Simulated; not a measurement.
# Sn2F6, PBE: a self-consistent calculation at fixed positions

Program: an electronic-structure code (development build), plane waves with its own PAW datasets. The cell is a known structure type with other elements put in, then strained and with its atoms displaced. It was generated, and needn't be a real material.

## Input

Lengths are in Å, energies in eV and positions fractional. Keys for the starting density, mixing and convergence are left out.

```yaml
crystal:
  lattice:
    - [2.37367, 3.585237, 0.107735]
    - [2.376555, -3.587151, -0.057382]
    - [-0.07385, -0.16069, -7.2406]
  atoms:
    - { symbol: Sn, position: [0.196351, 0.778789, 0.730781] }
    - { symbol: Sn, position: [0.793278, 0.214828, 0.254091] }
    - { symbol: F, position: [0.614312, 0.679339, 0.760708] }
    - { symbol: F, position: [0.706202, 0.652939, 0.255419] }
    - { symbol: F, position: [0.068073, 0.47882, 0.904519] }
    - { symbol: F, position: [0.048462, 0.435986, 0.573801] }
    - { symbol: F, position: [0.480943, 0.074625, 0.06534] }
    - { symbol: F, position: [0.441021, 0.047192, 0.417229] }
kpoints:
  mp_grid: { grid: [5, 5, 3], shift: [0.5, 0.0, 0.0] }
magnetization:
  spin_polarized: false
scf:
  occupations: { method: fermi_dirac }
  lower_state_search: "off"
hamiltonian:
  pseudopotentials: { kind: paw }
  xc: pbe
basis:
  ecutwfc: 420
```

## Result

- Free energy: -16896.2453 eV per cell, -2112.0307 eV per atom (its zero depends on the PAW datasets)
- Energy extrapolated to zero smearing: -16896.1794 eV per cell
- Valence electrons: 70
- k-points at the start of the run: 38
- Spin: not polarised

Electrons near each atom are the smooth valence density's integral over a sphere (radii in Å: Sn 1.40, F 0.96). The spheres may overlap, only waves up to 11 Å⁻¹ are summed, and the values aren't ionic charges.

| Atom | Electrons |
|---|---|
| Sn 1 | 13.29 |
| Sn 2 | 12.78 |
| F 3 | 6.71 |
| F 4 | 6.69 |
| F 5 | 6.86 |
| F 6 | 6.82 |
| F 7 | 6.79 |
| F 8 | 6.76 |

Long-wave Fourier components of the smooth valence density, as its integral over the cell times exp(-iG·r), in electrons:

| h k l | d, Å | Re | Im |
|---|---|---|---|
| 0 0 1 | 7.234 | -1.66 | 0.68 |
| 0 1 0 | 3.962 | -2.69 | 2.82 |
| 1 0 0 | 3.956 | -0.89 | 2.74 |
| 0 0 2 | 3.617 | -17.1 | 1.05 |
| 1 -1 0 | 3.583 | -24.0 | 0.26 |
| 1 0 -1 | 3.535 | -21.6 | -6.61 |
| 0 1 1 | 3.486 | -18.7 | -10.2 |
| 0 1 -1 | 3.464 | 18.0 | 9.86 |
| 1 0 1 | 3.411 | 17.5 | 9.78 |
| 1 -1 -1 | 3.270 | 2.90 | 0.53 |
| 1 -1 1 | 3.155 | -1.58 | -0.55 |
| 1 0 -2 | 2.728 | 0.40 | -10.7 |
| 0 1 2 | 2.681 | 2.85 | -13.3 |
| 0 1 -2 | 2.661 | 3.19 | -11.5 |

This state isn't known to be the ground state.
